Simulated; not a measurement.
# H4K2N2O5NdBaCo2, PBE: a self-consistent calculation at fixed positions

Program: an electronic-structure code (development build), plane waves with its own PAW datasets. The cell is a stack of two films. It was generated, and needn't be a real material.

## Input

Lengths are in Å, energies in eV and positions fractional. Keys for the starting density, mixing and convergence are left out.

```yaml
crystal:
  lattice:
    - [4.211747, 0.162005, -0.024849]
    - [0.1485, 3.915937, -0.028329]
    - [-0.084018, -0.104494, 13.985714]
  atoms:
    - { symbol: H, position: [0.426813, 0.927989, 0.168537] }
    - { symbol: H, position: [0.803178, 0.426737, 0.280662] }
    - { symbol: H, position: [0.810664, 0.8344, 0.279576] }
    - { symbol: H, position: [0.413264, 0.343796, 0.17035] }
    - { symbol: K, position: [0.292337, 0.128072, 0.366177] }
    - { symbol: K, position: [0.923437, 0.606771, 0.093327] }
    - { symbol: "N", position: [0.425857, 0.131771, 0.130654] }
    - { symbol: "N", position: [0.778071, 0.620615, 0.333861] }
    - { symbol: O, position: [0.068417, 0.21248, 0.910993] }
    - { symbol: O, position: [0.576515, 0.228396, 0.757908] }
    - { symbol: O, position: [0.559128, 0.209364, 0.572511] }
    - { symbol: O, position: [0.070748, 0.733024, 0.763667] }
    - { symbol: O, position: [0.086505, 0.727017, 0.573303] }
    - { symbol: Nd, position: [0.580494, 0.735729, 0.665927] }
    - { symbol: Ba, position: [0.565662, 0.731281, 0.904] }
    - { symbol: Co, position: [0.067362, 0.233218, 0.786205] }
    - { symbol: Co, position: [0.058892, 0.229534, 0.549804] }
kpoints:
  mp_grid: { grid: [4, 5, 2], shift: [0.0, 0.5, 0.0] }
magnetization:
  spin_polarized: false
scf:
  occupations: { method: fermi_dirac }
  lower_state_search: "off"
hamiltonian:
  pseudopotentials: { kind: paw }
  xc: pbe
basis:
  ecutwfc: 420
```

## Result

- Free energy: -30279.8265 eV per cell, -1781.1663 eV per atom (its zero depends on the PAW datasets)
- Energy extrapolated to zero smearing: -30279.4928 eV per cell
- Valence electrons: 120
- k-points at the start of the run: 22
- Spin: not polarised

Electrons near each atom are the smooth valence density's integral over a sphere (radii in Å: H 0.66, K 1.40, N 1.02, O 0.95, Nd 1.40, Ba 1.40, Co 1.39). The spheres may overlap, only waves up to 11 Å⁻¹ are summed, and the values aren't ionic charges.

| Atom | Electrons |
|---|---|
| H 1 | 1.08 |
| H 2 | 0.92 |
| H 3 | 0.78 |
| H 4 | 1.02 |
| K 5 | 7.87 |
| K 6 | 7.88 |
| N 7 | 5.29 |
| N 8 | 4.99 |
| O 9 | 5.65 |
| O 10 | 5.64 |
| O 11 | 5.59 |
| O 12 | 5.64 |
| O 13 | 5.59 |
| Nd 14 | 11.60 |
| Ba 15 | 7.41 |
| Co 16 | 17.30 |
| Co 17 | 16.54 |

Long-wave Fourier components of the smooth valence density, as its integral over the cell times exp(-iG·r), in electrons:

| h k l | d, Å | Re | Im |
|---|---|---|---|
| 0 0 1 | 13.984 | -13.1 | 35.8 |
| 0 0 2 | 6.992 | -9.32 | -8.40 |
| 0 0 3 | 4.661 | -9.92 | -0.17 |
| 1 0 0 | 4.202 | 18.0 | -7.54 |
| 1 0 -1 | 4.037 | -6.64 | -6.08 |
| 1 0 1 | 4.012 | 0.69 | 14.9 |
| 0 1 0 | 3.907 | 3.12 | -19.9 |
| 0 1 -1 | 3.777 | -13.2 | 5.66 |
| 0 1 1 | 3.749 | 5.40 | 9.73 |
| 1 0 -2 | 3.620 | 0.52 | -6.65 |
| 1 0 2 | 3.584 | 9.63 | 1.15 |
| 0 0 4 | 3.496 | -6.36 | -29.7 |
| 0 1 -2 | 3.431 | -6.08 | -5.27 |
| 0 1 2 | 3.390 | 6.46 | 0.11 |

This state isn't known to be the ground state.
